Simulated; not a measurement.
# Mg3NF3, PBE: a self-consistent calculation at fixed positions

Program: an electronic-structure code (development build), plane waves with its own PAW datasets. The cell is strained, with displaced atoms. It was generated, and needn't be a real material.

## Input

Lengths are in Å, energies in eV and positions fractional. Keys for the starting density, mixing and convergence are left out.

```yaml
crystal:
  lattice:
    - [4.223304, 0.01288, -0.047331]
    - [0.01288, 4.28519, 0.003683]
    - [-0.047331, 0.003683, 4.275963]
  atoms:
    - { symbol: Mg, position: [0.993227, 0.502907, 0.502035] }
    - { symbol: Mg, position: [0.486562, 0.005127, 0.503344] }
    - { symbol: Mg, position: [0.499732, 0.502286, 0.008105] }
    - { symbol: "N", position: [0.504173, 0.492083, 0.50698] }
    - { symbol: F, position: [0.508769, 0.999503, 0.995721] }
    - { symbol: F, position: [0.999367, 0.491008, 0.00841] }
    - { symbol: F, position: [0.999196, 0.989618, 0.495883] }
kpoints:
  mp_grid: { grid: [4, 4, 4], shift: [0.0, 0.5, 0.5] }
magnetization:
  spin_polarized: false
scf:
  occupations: { method: fermi_dirac }
  lower_state_search: "off"
hamiltonian:
  pseudopotentials: { kind: paw }
  xc: pbe
total_charge: -2
basis:
  ecutwfc: 420
```

## Result

- Free energy: -8565.9248 eV per cell, -1223.7035 eV per atom (its zero depends on the PAW datasets)
- Energy extrapolated to zero smearing: -8565.8971 eV per cell
- Valence electrons: 58
- k-points at the start of the run: 32
- Spin: not polarised

Electrons near each atom are the smooth valence density's integral over a sphere (radii in Å: Mg 1.40, N 1.02, F 0.96). The spheres may overlap, only waves up to 11 Å⁻¹ are summed, and the values aren't ionic charges.

| Atom | Electrons |
|---|---|
| Mg 1 | 9.79 |
| Mg 2 | 9.77 |
| Mg 3 | 9.76 |
| N 4 | 5.09 |
| F 5 | 6.81 |
| F 6 | 6.81 |
| F 7 | 6.82 |

Long-wave Fourier components of the smooth valence density, as its integral over the cell times exp(-iG·r), in electrons:

| h k l | d, Å | Re | Im |
|---|---|---|---|
| 0 1 0 | 4.285 | -6.26 | -0.13 |
| 0 0 1 | 4.275 | -6.27 | -0.27 |
| 1 0 0 | 4.223 | -6.20 | 0.13 |
| 1 0 -1 | 3.038 | -8.91 | 0.90 |
| 0 1 1 | 3.029 | -8.83 | 0.30 |
| 0 1 -1 | 3.024 | -8.84 | -0.81 |
| 1 1 0 | 3.017 | -8.86 | -0.22 |
| 1 -1 0 | 2.998 | -8.79 | -1.16 |
| 1 0 1 | 2.971 | -8.83 | 0.05 |
| 1 1 -1 | 2.482 | 1.99 | 0.38 |
| 1 -1 -1 | 2.475 | 1.92 | 2.73 |
| 1 1 1 | 2.448 | 2.03 | -0.45 |
| 1 -1 1 | 2.435 | 2.05 | 1.87 |
| 0 2 0 | 2.143 | 33.1 | 0.54 |

This state isn't known to be the ground state.
